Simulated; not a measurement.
# In4Na5, r2SCAN: a self-consistent calculation at fixed positions

Program: an electronic-structure code (development build), plane waves with its own PAW datasets. The system is an isolated atom, molecule or cluster in a periodic box.

## Input

Lengths are in Å, energies in eV and positions fractional. Keys for the starting density, mixing and convergence are left out.

```yaml
crystal:
  lattice:
    - [13.930226, 0.0, 0.0]
    - [0.0, 13.953077, 0.0]
    - [0.0, 0.0, 14.452933]
  atoms:
    - { symbol: In, position: [0.337213788, 0.650670474, 0.504508363], spin: 0.111 }
    - { symbol: In, position: [0.551317763, 0.454956577, 0.294779698], spin: 0.111 }
    - { symbol: In, position: [0.680055387, 0.576182217, 0.598986478], spin: 0.111 }
    - { symbol: In, position: [0.429960002, 0.313162569, 0.59472822], spin: 0.111 }
    - { symbol: Na, position: [0.567906552, 0.686837431, 0.401548726], spin: 0.111 }
    - { symbol: Na, position: [0.50138657, 0.498858484, 0.498873749], spin: 0.111 }
    - { symbol: Na, position: [0.319944613, 0.421139351, 0.399435327], spin: 0.111 }
    - { symbol: Na, position: [0.451176623, 0.546102706, 0.705220302], spin: 0.111 }
    - { symbol: Na, position: [0.66213808, 0.349461, 0.493221538], spin: 0.111 }
kpoints:
  mp_grid: { grid: [1, 1, 1], shift: [0.0, 0.0, 0.0] }
magnetization:
  spin_polarized: true
scf:
  occupations: { method: fermi_dirac }
hamiltonian:
  pseudopotentials: { kind: paw }
  xc: r2scan
basis:
  ecutwfc: 500
```

## Result

- Free energy: -29883.7197 eV per cell, -3320.4133 eV per atom (its zero depends on the PAW datasets)
- Energy extrapolated to zero smearing: -29883.6737 eV per cell
- Valence electrons: 97
- k-points at the start of the run: 1
- Spin: collinear
- Total spin moment of the cell: about 0.9 μB

Electrons near each atom are the smooth valence density's integral over a sphere (radii in Å: In 1.40, Na 1.40). The spheres may overlap, only waves up to 11 Å⁻¹ are summed, and the values aren't ionic charges. The spin moments are the program's own, from other spheres that don't overlap.

| Atom | Electrons | Spin moment, μB |
|---|---|---|
| In 1 | 11.27 | -0.19 |
| In 2 | 11.27 | -0.08 |
| In 3 | 11.28 | 0.21 |
| In 4 | 11.28 | 0.21 |
| Na 5 | 8.17 | 0.00 |
| Na 6 | 8.39 | 0.00 |
| Na 7 | 8.18 | 0.00 |
| Na 8 | 8.17 | 0.01 |
| Na 9 | 8.18 | 0.01 |

Long-wave Fourier components of the smooth valence density, as its integral over the cell times exp(-iG·r), in electrons:

| h k l | d, Å | Re | Im |
|---|---|---|---|
| 0 0 1 | 14.453 | -71.3 | 0.52 |
| 0 1 0 | 13.953 | -69.2 | 0.18 |
| 1 0 0 | 13.930 | -68.9 | -0.17 |
| 0 1 1 | 10.038 | 47.2 | -0.26 |
| 0 1 -1 | 10.038 | 49.1 | -2.13 |
| 1 0 1 | 10.030 | 48.7 | 2.42 |
| 1 0 -1 | 10.030 | 47.3 | 0.70 |
| 1 1 0 | 9.858 | 48.6 | -0.04 |
| 1 -1 0 | 9.858 | 49.8 | -4.00 |
| 1 1 1 | 8.144 | -33.4 | -4.25 |
| 1 1 -1 | 8.144 | -32.9 | 3.61 |
| 1 -1 1 | 8.144 | -27.8 | 1.54 |
| 1 -1 -1 | 8.144 | -34.1 | 1.21 |
| 0 0 2 | 7.226 | 24.9 | -4.55 |

This state isn't known to be the ground state.
